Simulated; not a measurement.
# Rb2F2, a composed functional: a self-consistent calculation at fixed positions

Program: an electronic-structure code (development build), plane waves with its own PAW datasets. The cell is a slab in vacuum. It was generated, and needn't be a real material.

## Input

Lengths are in Å, energies in eV and positions fractional. Keys for the starting density, mixing and convergence are left out.

```yaml
crystal:
  lattice:
    - [4.088618, 0.0, 0.0]
    - [0.039764, -5.783297, 0.0]
    - [0.0, 0.0, 18.99763401]
  atoms:
    - { symbol: Rb, position: [0.244643, 0.754358, 0.44742414] }
    - { symbol: Rb, position: [0.827625, 0.248234, 0.55161606] }
    - { symbol: F, position: [0.265426, 0.253008, 0.45093995] }
    - { symbol: F, position: [0.790817, 0.73606, 0.55257586] }
kpoints:
  mp_grid: { grid: [5, 3, 1], shift: [0.0, 0.5, 0.0] }
magnetization:
  spin_polarized: false
scf:
  occupations: { method: fermi_dirac }
  lower_state_search: "off"
hamiltonian:
  pseudopotentials: { kind: paw }
  xc: { exchange: { b88: 0.6, slater: 0.4 }, correlation: lyp }
efield:
  axis: 3
  dipole_correction: true
basis:
  ecutwfc: 420
```

## Result

- Free energy: -8043.5048 eV per cell, -2010.8762 eV per atom (its zero depends on the PAW datasets)
- Energy extrapolated to zero smearing: -8043.5048 eV per cell
- Valence electrons: 32
- k-points at the start of the run: 8
- Spin: not polarised

Electrons near each atom are the smooth valence density's integral over a sphere (radii in Å: Rb 1.40, F 0.96). The spheres may overlap, only waves up to 11 Å⁻¹ are summed, and the values aren't ionic charges.

| Atom | Electrons |
|---|---|
| Rb 1 | 7.43 |
| Rb 2 | 7.44 |
| F 3 | 6.63 |
| F 4 | 6.62 |

Long-wave Fourier components of the smooth valence density, as its integral over the cell times exp(-iG·r), in electrons:

| h k l | d, Å | Re | Im |
|---|---|---|---|
| 0 0 1 | 18.998 | -29.9 | 0.11 |
| 0 0 2 | 9.499 | 24.2 | -0.19 |
| 0 0 3 | 6.332 | -16.0 | 0.20 |
| 0 1 0 | 5.783 | -0.47 | -0.03 |
| 0 1 1 | 5.533 | 0.38 | -0.10 |
| 0 1 -1 | 5.533 | 0.51 | 0.28 |
| 0 1 2 | 4.940 | -0.05 | 0.10 |
| 0 1 -2 | 4.940 | -0.69 | -0.60 |
| 0 0 4 | 4.749 | 7.07 | -0.13 |
| 0 1 3 | 4.270 | -0.61 | 0.00 |
| 0 1 -3 | 4.270 | 1.13 | 0.91 |
| 1 0 0 | 4.088 | 3.85 | -0.83 |
| 1 0 1 | 3.997 | -10.9 | 2.30 |
| 1 0 -1 | 3.997 | 3.75 | -0.68 |

This state isn't known to be the ground state.
